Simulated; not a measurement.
# BiSe2Tl, PBE0: a self-consistent calculation at fixed positions

Program: an electronic-structure code (development build), plane waves with its own PAW datasets. The cell is a known structure type with other elements put in, at an estimated volume. It was generated, and needn't be a real material.

## Input

Lengths are in Å, energies in eV and positions fractional. Keys for the starting density, mixing and convergence are left out.

```yaml
crystal:
  lattice:
    - [1.211359, -4.183165, 0.0]
    - [1.211359, -1.91619, -3.718479]
    - [7.828469, 0.0, 0.0]
  atoms:
    - { symbol: Bi, position: [0.5, 0.5, 0.5] }
    - { symbol: Se, position: [0.75, 0.75, 0.75] }
    - { symbol: Se, position: [0.25, 0.25, 0.25] }
    - { symbol: Tl, position: [0.0, 0.0, 0.0] }
kpoints:
  mp_grid: { grid: [3, 3, 2], shift: [0, 0, 0] }
magnetization:
  spin_polarized: false
scf:
  occupations: { method: fermi_dirac }
hamiltonian:
  pseudopotentials: { kind: paw }
  xc: pbe0
basis:
  ecutwfc: 420
```

## Result

The hybrid ran on the mesh above. Its free energy and density were then corrected to a 5×5×3 mesh, by adding the change that a PBE run showed between the two meshes.

- Free energy: -34784.0911 eV per cell, -8696.0228 eV per atom (its zero depends on the PAW datasets)
- Valence electrons: 60
- k-points at the start of the run: 8
- Spin: not polarised

Electrons near each atom are the smooth valence density's integral over a sphere (radii in Å: Bi 1.40, Se 1.40, Tl 1.40). The spheres may overlap, only waves up to 11 Å⁻¹ are summed, and the values aren't ionic charges.

| Atom | Electrons |
|---|---|
| Bi 1 | 12.51 |
| Se 2 | 14.91 |
| Se 3 | 14.91 |
| Tl 4 | 11.22 |

Long-wave Fourier components of the smooth valence density, as its integral over the cell times exp(-iG·r), in electrons:

| h k l | d, Å | Re | Im |
|---|---|---|---|
| 0 0 1 | 7.414 | -1.64 | 0.00 |
| 1 0 0 | 3.719 | -1.05 | 0.00 |
| 1 1 1 | 3.719 | -1.05 | 0.00 |
| 0 1 0 | 3.719 | -1.05 | 0.00 |
| 0 0 2 | 3.707 | -6.76 | 0.00 |
| 1 0 1 | 3.572 | -6.80 | 0.00 |
| 1 1 0 | 3.572 | -6.81 | 0.00 |
| 0 1 1 | 3.572 | -6.80 | 0.00 |
| 1 0 -1 | 3.121 | 37.7 | 0.00 |
| 0 1 -1 | 3.121 | 37.7 | 0.00 |
| 1 1 2 | 3.121 | 37.7 | 0.00 |
| 1 1 -1 | 2.877 | -0.81 | 0.00 |
| 0 1 2 | 2.877 | -0.81 | 0.00 |
| 1 0 2 | 2.877 | -0.81 | 0.00 |

This state isn't known to be the ground state.
